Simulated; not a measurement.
# Al2N6Ti8, r2SCAN: a self-consistent calculation at fixed positions

Program: an electronic-structure code (development build), plane waves with its own PAW datasets. The cell is disordered. It was generated, and needn't be a real material.

## Input

Lengths are in Å, energies in eV and positions fractional. Keys for the starting density, mixing and convergence are left out.

```yaml
crystal:
  lattice:
    - [6.493892, 0.572252, -0.227955]
    - [0.608298, 5.443002, 1.11903]
    - [-0.550495, 0.259809, 6.005036]
  atoms:
    - { symbol: Al, position: [0.2611, 0.298173, 0.449559] }
    - { symbol: Al, position: [0.688982, 0.925774, 0.83395] }
    - { symbol: "N", position: [0.281977, 0.864376, 0.234317] }
    - { symbol: "N", position: [0.041487, 0.90974, 0.931818] }
    - { symbol: Ti, position: [0.934465, 0.023632, 0.553961] }
    - { symbol: Ti, position: [0.301736, 0.670906, 0.601558] }
    - { symbol: Ti, position: [0.312503, 0.083322, 0.870635] }
    - { symbol: Ti, position: [0.908648, 0.471655, 0.669651] }
    - { symbol: Ti, position: [0.902141, 0.753081, 0.232182] }
    - { symbol: Ti, position: [0.629344, 0.488792, 0.97315] }
    - { symbol: Ti, position: [0.194719, 0.504344, 0.025985] }
    - { symbol: Ti, position: [0.550538, 0.083148, 0.277425] }
    - { symbol: "N", position: [0.452696, 0.60018, 0.236393] }
    - { symbol: "N", position: [0.537821, 0.306227, 0.675457] }
    - { symbol: "N", position: [0.050719, 0.181551, 0.234476] }
    - { symbol: "N", position: [0.613665, 0.764494, 0.587619] }
kpoints:
  mp_grid: { grid: [3, 4, 3], shift: [0.0, 0.0, 0.5] }
magnetization:
  spin_polarized: false
scf:
  occupations: { method: fermi_dirac }
  lower_state_search: "off"
hamiltonian:
  pseudopotentials: { kind: paw }
  xc: r2scan
basis:
  ecutwfc: 500
```

## Result

- Free energy: -23421.0551 eV per cell, -1463.8159 eV per atom (its zero depends on the PAW datasets)
- Energy extrapolated to zero smearing: -23420.8316 eV per cell
- Valence electrons: 132
- k-points at the start of the run: 19
- Spin: not polarised

Electrons near each atom are the smooth valence density's integral over a sphere (radii in Å: Al 1.40, N 1.02, Ti 1.40). The spheres may overlap, only waves up to 11 Å⁻¹ are summed, and the values aren't ionic charges.

| Atom | Electrons |
|---|---|
| Al 1 | 2.69 |
| Al 2 | 2.79 |
| N 3 | 4.72 |
| N 4 | 4.77 |
| Ti 5 | 11.11 |
| Ti 6 | 11.06 |
| Ti 7 | 11.07 |
| Ti 8 | 10.91 |
| Ti 9 | 10.95 |
| Ti 10 | 10.96 |
| Ti 11 | 11.15 |
| Ti 12 | 11.01 |
| N 13 | 4.71 |
| N 14 | 4.77 |
| N 15 | 4.59 |
| N 16 | 4.84 |

Long-wave Fourier components of the smooth valence density, as the integral over the cell of the density times exp(-iG·r), in electrons:

| h k l | d, Å | Re | Im |
|---|---|---|---|
| 1 0 0 | 6.312 | 0.70 | -7.27 |
| 0 0 1 | 5.784 | 2.43 | 1.68 |
| 0 1 0 | 5.302 | -2.35 | 8.73 |
| 1 0 -1 | 4.686 | -6.43 | -10.7 |
| 1 1 0 | 4.595 | 4.10 | 3.88 |
| 0 1 1 | 4.542 | -3.77 | -13.7 |
| 1 0 1 | 3.939 | -2.77 | -7.23 |
| 1 1 1 | 3.787 | 5.94 | 3.61 |
| 1 -1 0 | 3.677 | 2.08 | -6.26 |
| 1 -1 -1 | 3.594 | 2.20 | -13.6 |
| 0 1 -1 | 3.483 | -14.7 | 4.58 |
| 1 1 -1 | 3.434 | -17.4 | -4.89 |
| 2 0 0 | 3.156 | 7.69 | 6.39 |
| 2 1 0 | 3.024 | -0.09 | -1.48 |

This state isn't known to be the ground state.
